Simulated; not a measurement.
# S2TlCo2, r2SCAN: a self-consistent calculation at fixed positions

Program: an electronic-structure code (development build), plane waves with its own PAW datasets. The cell is a slab in vacuum. It was generated, and needn't be a real material.

## Input

Lengths are in Å, energies in eV and positions fractional. Keys for the starting density, mixing and convergence are left out.

```yaml
crystal:
  lattice:
    - [3.737705, 0.0, 0.0]
    - [2.013945, 6.946866, 0.0]
    - [0.0, 0.0, 16.161472]
  atoms:
    - { symbol: S, position: [0.309401, 0.431062, 0.192699] }
    - { symbol: S, position: [0.645999, 0.716097, 0.034406] }
    - { symbol: Tl, position: [0.975479, 0.093637, 0.11444] }
    - { symbol: Co, position: [0.231248, 0.541584, 0.05471], spin: 3.0 }
    - { symbol: Co, position: [0.695647, 0.615416, 0.174074], spin: 3.0 }
kpoints:
  mp_grid: { grid: [5, 3, 1], shift: [0.0, 0.5, 0.0] }
magnetization:
  spin_polarized: true
scf:
  occupations: { method: cold, width: 0.0145 }
hamiltonian:
  pseudopotentials: { kind: paw }
  xc: r2scan
basis:
  ecutwfc: 500
```

## Result

- Free energy: -23532.8353 eV per cell, -4706.5671 eV per atom (its zero depends on the PAW datasets)
- Energy extrapolated to zero smearing: -23532.8353 eV per cell
- Valence electrons: 59
- k-points at the start of the run: 8
- Spin: collinear
- Total spin moment of the cell: about 5.0 μB

Electrons near each atom are the smooth valence density's integral over a sphere (radii in Å: S 1.32, Tl 1.40, Co 1.39). The spheres may overlap, only waves up to 11 Å⁻¹ are summed, and the values aren't ionic charges. The spin moments are the program's own, from other spheres that don't overlap.

| Atom | Electrons | Spin moment, μB |
|---|---|---|
| S 1 | 5.41 | 0.12 |
| S 2 | 5.42 | 0.13 |
| Tl 3 | 11.12 | 0.00 |
| Co 4 | 16.46 | 2.16 |
| Co 5 | 16.40 | 2.16 |

Long-wave Fourier components of the smooth valence density, as the integral over the cell of the density times exp(-iG·r), in electrons:

| h k l | d, Å | Re | Im |
|---|---|---|---|
| 0 0 1 | 16.162 | 40.8 | -35.6 |
| 0 0 2 | 8.081 | 5.53 | -40.7 |
| 0 1 0 | 6.947 | -23.8 | 11.3 |
| 0 1 1 | 6.382 | -9.86 | 22.3 |
| 0 1 -1 | 6.382 | -21.0 | -5.93 |
| 0 0 3 | 5.387 | -13.4 | -20.2 |
| 0 1 2 | 5.268 | 4.42 | 15.6 |
| 0 1 -2 | 5.268 | -6.93 | -11.1 |
| 0 1 3 | 4.257 | 2.85 | 2.86 |
| 0 1 -3 | 4.257 | 1.02 | -2.82 |
| 0 0 4 | 4.040 | -7.70 | -2.03 |
| 1 1 0 | 3.628 | 1.83 | -1.78 |
| 1 0 0 | 3.590 | 1.75 | 0.08 |
| 1 1 1 | 3.540 | -3.42 | 2.58 |

This state isn't known to be the ground state.
